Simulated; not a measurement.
# MgZnAg2, r2SCANh: a self-consistent calculation at fixed positions

Program: an electronic-structure code (development build), plane waves with its own PAW datasets. The cell is strained, with displaced atoms. It was generated, and needn't be a real material.

## Input

Lengths are in Å, energies in eV and positions fractional. Keys for the starting density, mixing and convergence are left out.

```yaml
crystal:
  lattice:
    - [0.006562, 3.228249, 3.227608]
    - [3.263498, -0.011511, 3.245681]
    - [3.251281, 3.234105, 0.000706]
  atoms:
    - { symbol: Mg, position: [0.999507, 0.990439, 0.985455] }
    - { symbol: Zn, position: [0.487694, 0.475017, 0.555753] }
    - { symbol: Ag, position: [0.250377, 0.239468, 0.243953] }
    - { symbol: Ag, position: [0.753832, 0.745337, 0.755648] }
kpoints:
  mp_grid: { grid: [3, 3, 3], shift: [0, 0, 0] }
magnetization:
  spin_polarized: false
scf:
  occupations: { method: fermi_dirac }
hamiltonian:
  pseudopotentials: { kind: paw }
  xc: r2scanh
basis:
  ecutwfc: 500
```

## Result

The hybrid ran on the mesh above. Its free energy and density were then corrected to a 5×5×5 mesh, by adding the change that an r2SCAN run showed between the two meshes.

- Free energy: -20459.2264 eV per cell, -5114.8066 eV per atom (its zero depends on the PAW datasets)
- Valence electrons: 60
- k-points at the start of the run: 14
- Spin: not polarised

Electrons near each atom are the smooth valence density's integral over a sphere (radii in Å: Mg 1.40, Zn 1.40, Ag 1.40). The spheres may overlap, only waves up to 11 Å⁻¹ are summed, and the values aren't ionic charges.

| Atom | Electrons |
|---|---|
| Mg 1 | 9.00 |
| Zn 2 | 11.16 |
| Ag 3 | 18.15 |
| Ag 4 | 18.15 |

Long-wave Fourier components of the smooth valence density, as its integral over the cell times exp(-iG·r), in electrons:

| h k l | d, Å | Re | Im |
|---|---|---|---|
| 0 1 0 | 3.760 | -1.01 | -0.98 |
| 1 1 1 | 3.742 | -3.60 | 2.23 |
| 0 0 1 | 3.741 | -0.04 | 3.95 |
| 1 0 0 | 3.732 | -1.30 | -0.70 |
| 0 1 1 | 3.254 | -10.8 | -1.90 |
| 1 0 1 | 3.237 | -10.9 | -1.37 |
| 1 1 0 | 3.236 | -10.8 | 1.60 |
| 1 2 1 | 2.301 | 32.8 | 3.26 |
| 1 -1 0 | 2.297 | 33.0 | -2.12 |
| 0 1 -1 | 2.295 | 32.1 | 4.17 |
| 1 1 2 | 2.293 | 32.0 | -0.96 |
| 1 0 -1 | 2.288 | 32.3 | 2.10 |
| 2 1 1 | 2.283 | 32.7 | 1.14 |
| 0 2 1 | 1.965 | -1.94 | 1.31 |

This state isn't known to be the ground state.
